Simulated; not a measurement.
# Pb2Sb2Cl6, PBE: a self-consistent calculation at fixed positions

Program: an electronic-structure code (development build), plane waves with its own PAW datasets. The cell is a known structure type with other elements put in, then strained and with its atoms displaced. It was generated, and needn't be a real material.

## Input

Lengths are in Å, energies in eV and positions fractional. Keys for the starting density, mixing and convergence are left out.

```yaml
crystal:
  lattice:
    - [6.407941, 0.212553, -0.063454]
    - [2.971711, -6.822585, -0.116876]
    - [0.061698, -0.075769, -6.169251]
  atoms:
    - { symbol: Pb, position: [0.362142, 0.248565, 0.750733] }
    - { symbol: Pb, position: [0.617038, 0.75512, 0.269293] }
    - { symbol: Sb, position: [0.076878, 0.840937, 0.738236] }
    - { symbol: Sb, position: [0.916352, 0.14756, 0.23806] }
    - { symbol: Cl, position: [0.233941, 0.995063, 0.001693] }
    - { symbol: Cl, position: [0.795422, 0.001502, 0.500289] }
    - { symbol: Cl, position: [0.785629, 0.007289, 0.99984] }
    - { symbol: Cl, position: [0.235529, 0.005498, 0.490224] }
    - { symbol: Cl, position: [0.745394, 0.51685, 0.741005] }
    - { symbol: Cl, position: [0.245136, 0.48994, 0.253612] }
kpoints:
  mp_grid: { grid: [3, 3, 3], shift: [0.0, 0.0, 0.0] }
magnetization:
  spin_polarized: false
scf:
  occupations: { method: fermi_dirac }
  lower_state_search: "off"
hamiltonian:
  pseudopotentials: { kind: paw }
  xc: pbe
basis:
  ecutwfc: 420
```

## Result

- Free energy: -43255.6773 eV per cell, -4325.5677 eV per atom (its zero depends on the PAW datasets)
- Energy extrapolated to zero smearing: -43255.5750 eV per cell
- Valence electrons: 100
- k-points at the start of the run: 14
- Spin: not polarised

Electrons near each atom are the smooth valence density's integral over a sphere (radii in Å: Pb 1.40, Sb 1.40, Cl 1.28). The spheres may overlap, only waves up to 11 Å⁻¹ are summed, and the values aren't ionic charges.

| Atom | Electrons |
|---|---|
| Pb 1 | 11.81 |
| Pb 2 | 11.80 |
| Sb 3 | 13.34 |
| Sb 4 | 13.57 |
| Cl 5 | 6.43 |
| Cl 6 | 6.57 |
| Cl 7 | 6.53 |
| Cl 8 | 6.43 |
| Cl 9 | 6.11 |
| Cl 10 | 6.11 |

Long-wave Fourier components of the smooth valence density, as its integral over the cell times exp(-iG·r), in electrons:

| h k l | d, Å | Re | Im |
|---|---|---|---|
| 0 1 0 | 6.916 | 27.3 | 0.42 |
| 0 0 1 | 6.167 | -1.78 | -0.33 |
| 1 0 0 | 5.960 | 10.3 | -0.96 |
| 1 1 0 | 5.663 | 9.11 | -0.04 |
| 0 1 1 | 4.662 | 1.02 | -3.84 |
| 0 1 -1 | 4.545 | -0.04 | -1.31 |
| 1 0 1 | 4.304 | 14.8 | 0.64 |
| 1 0 -1 | 4.267 | -13.6 | -0.87 |
| 1 1 1 | 4.233 | -12.1 | -0.90 |
| 1 1 -1 | 4.112 | 14.2 | 1.63 |
| 1 -1 0 | 3.865 | 18.6 | 0.77 |
| 1 2 0 | 3.627 | 19.5 | 0.35 |
| 0 2 0 | 3.458 | 1.31 | -0.96 |
| 1 -1 -1 | 3.288 | -39.0 | -0.19 |

This state isn't known to be the ground state.
